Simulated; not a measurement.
# ZnSe, HSE06: a self-consistent calculation at fixed positions

Program: an electronic-structure code (development build), plane waves with its own PAW datasets. The cell is a known structure type with other elements put in, at an estimated volume. It was generated, and needn't be a real material.

## Input

Lengths are in Å, energies in eV and positions fractional. Keys for the starting density, mixing and convergence are left out.

```yaml
crystal:
  lattice:
    - [0.0, 2.830251, 2.830251]
    - [2.830251, 0.0, 2.830251]
    - [2.830251, 2.830251, 0.0]
  atoms:
    - { symbol: Zn, position: [0.25, 0.25, 0.25] }
    - { symbol: Se, position: [0.0, 0.0, 0.0] }
kpoints:
  mp_grid: { grid: [3, 3, 3], shift: [0, 0, 0] }
magnetization:
  spin_polarized: false
scf:
  occupations: { method: gaussian, width: 0.0167 }
hamiltonian:
  pseudopotentials: { kind: paw }
  xc: hse06
basis:
  ecutwfc: 420
```

## Result

The hybrid ran on the mesh above. Its free energy and density were then corrected to a 6×6×6 mesh, by adding the change that a PBE run showed between the two meshes.

- Free energy: -8791.2092 eV per cell, -4395.6046 eV per atom (its zero depends on the PAW datasets)
- Valence electrons: 28
- k-points at the start of the run: 4
- Spin: not polarised

Electrons near each atom are the smooth valence density's integral over a sphere (radii in Å: Zn 1.40, Se 1.40). The spheres may overlap, only waves up to 11 Å⁻¹ are summed, and the values aren't ionic charges.

| Atom | Electrons |
|---|---|
| Zn 1 | 11.26 |
| Se 2 | 15.15 |

Long-wave Fourier components of the smooth valence density, as its integral over the cell times exp(-iG·r), in electrons:

| h k l | d, Å | Re | Im |
|---|---|---|---|
| 0 0 1 | 3.268 | 11.5 | -8.80 |
| 0 1 0 | 3.268 | 11.5 | -8.80 |
| 1 0 0 | 3.268 | 11.5 | -8.80 |
| 1 1 1 | 3.268 | 11.5 | 8.80 |
| 0 1 1 | 2.830 | 2.31 | 0.00 |
| 1 0 1 | 2.830 | 2.31 | 0.00 |
| 1 1 0 | 2.830 | 2.31 | 0.00 |
| 0 1 -1 | 2.001 | 14.2 | 0.00 |
| 1 0 -1 | 2.001 | 14.2 | 0.00 |
| 1 1 2 | 2.001 | 14.2 | 0.00 |
| 1 -1 0 | 2.001 | 14.2 | 0.00 |
| 1 2 1 | 2.001 | 14.2 | 0.00 |
| 2 1 1 | 2.001 | 14.2 | 0.00 |
| 0 1 2 | 1.707 | 6.51 | 5.57 |

This state isn't known to be the ground state.
